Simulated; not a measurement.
# Mn4Ge4Ho4, PBEsol: a self-consistent calculation at fixed positions

Program: an electronic-structure code (development build), plane waves with its own PAW datasets. The cell is strained, with displaced atoms. It was generated, and needn't be a real material.

## Input

Lengths are in Å, energies in eV and positions fractional. Keys for the starting density, mixing and convergence are left out.

```yaml
crystal:
  lattice:
    - [7.014541, -0.171981, 0.085052]
    - [-0.100425, 4.162679, -0.101222]
    - [0.098381, -0.200514, 8.119087]
  atoms:
    - { symbol: Mn, position: [0.148104, 0.25704, 0.078889] }
    - { symbol: Mn, position: [0.378085, 0.765304, 0.585722] }
    - { symbol: Mn, position: [0.631563, 0.228284, 0.424874] }
    - { symbol: Mn, position: [0.862386, 0.738845, 0.916431] }
    - { symbol: Ge, position: [0.240725, 0.232693, 0.400524] }
    - { symbol: Ge, position: [0.216275, 0.738312, 0.884056] }
    - { symbol: Ge, position: [0.76415, 0.253935, 0.106466] }
    - { symbol: Ge, position: [0.738557, 0.738114, 0.629135] }
    - { symbol: Ho, position: [0.032486, 0.215031, 0.68953] }
    - { symbol: Ho, position: [0.47396, 0.77131, 0.184993] }
    - { symbol: Ho, position: [0.522565, 0.252979, 0.826427] }
    - { symbol: Ho, position: [0.975223, 0.724358, 0.316246] }
kpoints:
  mp_grid: { grid: [3, 4, 3], shift: [0.5, 0.0, 0.5] }
magnetization:
  spin_polarized: false
scf:
  occupations: { method: fermi_dirac, width: 0.0272 }
  lower_state_search: "off"
hamiltonian:
  pseudopotentials: { kind: paw }
  xc: pbesol
basis:
  ecutwfc: 420
```

## Result

- Free energy: -77311.5862 eV per cell, -6442.6322 eV per atom (its zero depends on the PAW datasets)
- Energy extrapolated to zero smearing: -77311.4020 eV per cell
- Valence electrons: 200
- k-points at the start of the run: 19
- Spin: not polarised

Electrons near each atom are the smooth valence density's integral over a sphere (radii in Å: Mn 1.40, Ge 1.40, Ho 1.40). The spheres may overlap, only waves up to 11 Å⁻¹ are summed, and the values aren't ionic charges.

| Atom | Electrons |
|---|---|
| Mn 1 | 14.30 |
| Mn 2 | 14.29 |
| Mn 3 | 14.20 |
| Mn 4 | 14.43 |
| Ge 5 | 13.06 |
| Ge 6 | 13.13 |
| Ge 7 | 13.06 |
| Ge 8 | 13.08 |
| Ho 9 | 19.05 |
| Ho 10 | 19.00 |
| Ho 11 | 19.01 |
| Ho 12 | 18.97 |

Long-wave Fourier components of the smooth valence density, as the integral over the cell of the density times exp(-iG·r), in electrons:

| h k l | d, Å | Re | Im |
|---|---|---|---|
| 0 0 1 | 8.110 | 1.99 | 3.33 |
| 1 0 0 | 7.007 | 1.41 | -1.08 |
| 1 0 1 | 5.362 | 4.08 | 1.29 |
| 1 0 -1 | 5.244 | 5.00 | 0.66 |
| 0 1 0 | 4.155 | 3.55 | 0.06 |
| 0 0 2 | 4.055 | -10.5 | 1.47 |
| 0 1 -1 | 3.773 | -9.38 | -1.94 |
| 1 -1 0 | 3.651 | -1.10 | -3.15 |
| 0 1 1 | 3.628 | 0.53 | 0.67 |
| 1 0 2 | 3.545 | 2.48 | 2.79 |
| 2 0 0 | 3.503 | 10.1 | -5.61 |
| 1 1 0 | 3.502 | -6.12 | -2.22 |
| 1 0 -2 | 3.476 | -7.00 | -4.85 |
| 1 -1 1 | 3.399 | -4.42 | 7.38 |

This state isn't known to be the ground state. Spin polarisation was switched off, and a magnetic state may lie much lower.
